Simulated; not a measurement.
# O6Se2Ag6N2, a composed functional: a self-consistent calculation at fixed positions

Program: an electronic-structure code (development build), plane waves with its own PAW datasets. The cell is strained, with displaced atoms. It was generated, and needn't be a real material.

## Input

Lengths are in Å, energies in eV and positions fractional. Keys for the starting density, mixing and convergence are left out.

```yaml
crystal:
  lattice:
    - [4.309569, 2.445609, 3.900335]
    - [-4.302381, 2.51775, 3.845823]
    - [0.06607, -4.914845, 3.841816]
  atoms:
    - { symbol: O, position: [0.206208, 0.143657, 0.834947] }
    - { symbol: O, position: [0.833939, 0.199971, 0.109884] }
    - { symbol: O, position: [0.15365, 0.872272, 0.158918] }
    - { symbol: O, position: [0.359302, 0.629848, 0.651876] }
    - { symbol: O, position: [0.617554, 0.685879, 0.299574] }
    - { symbol: O, position: [0.68758, 0.318127, 0.612995] }
    - { symbol: Se, position: [0.01107, 0.003376, 0.019112] }
    - { symbol: Se, position: [0.496877, 0.479222, 0.519977] }
    - { symbol: Ag, position: [0.96979, 0.850962, 0.515792] }
    - { symbol: Ag, position: [0.521361, 0.990081, 0.820355] }
    - { symbol: Ag, position: [0.854183, 0.507676, 0.987847] }
    - { symbol: Ag, position: [0.99355, 0.338398, 0.48688] }
    - { symbol: Ag, position: [0.349058, 0.495144, 0.021778] }
    - { symbol: Ag, position: [0.504479, 0.008375, 0.312178] }
    - { symbol: "N", position: [0.851835, 0.825102, 0.862417] }
    - { symbol: "N", position: [0.371946, 0.358069, 0.380054] }
kpoints:
  mp_grid: { grid: [3, 3, 3], shift: [0.0, 0.0, 0.0] }
magnetization:
  spin_polarized: false
scf:
  occupations: { method: tetrahedron }
  lower_state_search: "off"
hamiltonian:
  pseudopotentials: { kind: paw }
  xc: { exchange: { b88: 0.53, slater: 0.47 }, correlation: lda }
basis:
  ecutwfc: 420
```

## Result

- Free energy: -60451.7584 eV per cell, -3778.2349 eV per atom (its zero depends on the PAW datasets)
- Valence electrons: 192
- k-points at the start of the run: 14
- Spin: not polarised

Electrons near each atom are the smooth valence density's integral over a sphere (radii in Å: O 0.95, Se 1.40, Ag 1.40, N 1.02). The spheres may overlap, only waves up to 11 Å⁻¹ are summed, and the values aren't ionic charges.

| Atom | Electrons |
|---|---|
| O 1 | 5.59 |
| O 2 | 5.73 |
| O 3 | 6.01 |
| O 4 | 6.04 |
| O 5 | 5.55 |
| O 6 | 5.81 |
| Se 7 | 17.65 |
| Se 8 | 18.86 |
| Ag 9 | 17.89 |
| Ag 10 | 17.97 |
| Ag 11 | 18.12 |
| Ag 12 | 17.99 |
| Ag 13 | 17.84 |
| Ag 14 | 17.97 |
| N 15 | 4.75 |
| N 16 | 5.40 |

Long-wave Fourier components of the smooth valence density, as its integral over the cell times exp(-iG·r), in electrons:

| h k l | d, Å | Re | Im |
|---|---|---|---|
| 0 1 0 | 6.275 | 1.13 | -3.47 |
| 1 0 0 | 6.272 | -2.64 | 4.91 |
| 0 0 1 | 6.210 | 1.32 | -1.25 |
| 1 0 1 | 4.599 | 5.47 | -2.71 |
| 1 1 0 | 4.580 | 5.53 | 1.74 |
| 0 1 1 | 4.525 | 5.79 | 2.82 |
| 0 1 -1 | 4.310 | 7.39 | 5.15 |
| 1 -1 0 | 4.305 | 7.18 | 1.79 |
| 1 0 -1 | 4.248 | 9.12 | -3.31 |
| 1 1 1 | 3.862 | -5.65 | -7.11 |
| 1 -1 1 | 3.574 | 0.01 | -1.68 |
| 1 1 -1 | 3.531 | -0.48 | -2.75 |
| 1 -1 -1 | 3.504 | -4.02 | -2.60 |
| 0 2 0 | 3.137 | 49.5 | 25.6 |

This state isn't known to be the ground state.
